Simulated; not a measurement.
# PZrHf, RPBE with spin-orbit coupling: a self-consistent calculation at fixed positions

Program: an electronic-structure code (development build), plane waves with its own PAW datasets. The cell is a known structure type with other elements put in, then strained and with its atoms displaced. It was generated, and needn't be a real material.

## Input

Lengths are in Å, energies in eV and positions fractional. Keys for the starting density, mixing and convergence are left out.

```yaml
crystal:
  lattice:
    - [2.042923, 3.484435, 0.043373]
    - [-1.976654, 3.446174, -0.055249]
    - [0.159914, -0.011118, 6.245698]
  atoms:
    - { symbol: P, position: [0.315387, 0.387624, 0.177362] }
    - { symbol: Zr, position: [0.312381, 0.311057, 0.612606] }
    - { symbol: Hf, position: [0.046346, 0.942976, 0.018914] }
kpoints:
  mp_grid: { grid: [5, 5, 3], shift: [0.5, 0.5, 0.5] }
magnetization:
  noncollinear: true
  spin_orbit: true
scf:
  occupations: { method: fermi_dirac }
hamiltonian:
  pseudopotentials: { kind: paw_fr }
  xc: rpbe
basis:
  ecutwfc: 420
```

## Result

- Free energy: -20701.8208 eV per cell, -6900.6069 eV per atom (its zero depends on the PAW datasets)
- Energy extrapolated to zero smearing: -20701.7430 eV per cell
- Valence electrons: 43
- k-points at the start of the run: 38
- Spin: spinor wavefunctions, with every site's spin moment under 0.01 μB

Electrons near each atom are the smooth valence density's integral over a sphere (radii in Å: P 1.39, Zr 1.40, Hf 1.40). The spheres may overlap, only waves up to 11 Å⁻¹ are summed, and the values aren't ionic charges.

| Atom | Electrons |
|---|---|
| P 1 | 4.95 |
| Zr 2 | 9.69 |
| Hf 3 | 24.04 |

Long-wave Fourier components of the smooth valence density, as its integral over the cell times exp(-iG·r), in electrons:

| h k l | d, Å | Re | Im |
|---|---|---|---|
| 0 0 1 | 6.240 | 17.4 | 0.11 |
| 1 0 0 | 3.503 | 14.7 | -14.0 |
| 1 1 0 | 3.465 | 13.4 | 8.29 |
| 0 1 0 | 3.446 | 13.3 | -1.02 |
| 0 0 2 | 3.120 | 16.8 | -11.8 |
| 1 0 1 | 3.111 | 19.7 | -4.39 |
| 0 1 -1 | 3.076 | 14.1 | 11.8 |
| 1 1 -1 | 3.035 | 21.1 | 3.08 |
| 1 1 1 | 3.024 | 19.3 | -5.45 |
| 1 0 -1 | 3.002 | 16.5 | 1.11 |
| 0 1 1 | 2.960 | 20.0 | 7.53 |
| 1 0 2 | 2.380 | 7.84 | -5.68 |
| 0 1 -2 | 2.366 | 16.4 | 5.60 |
| 1 1 -2 | 2.323 | 9.68 | 1.31 |

This state isn't known to be the ground state.
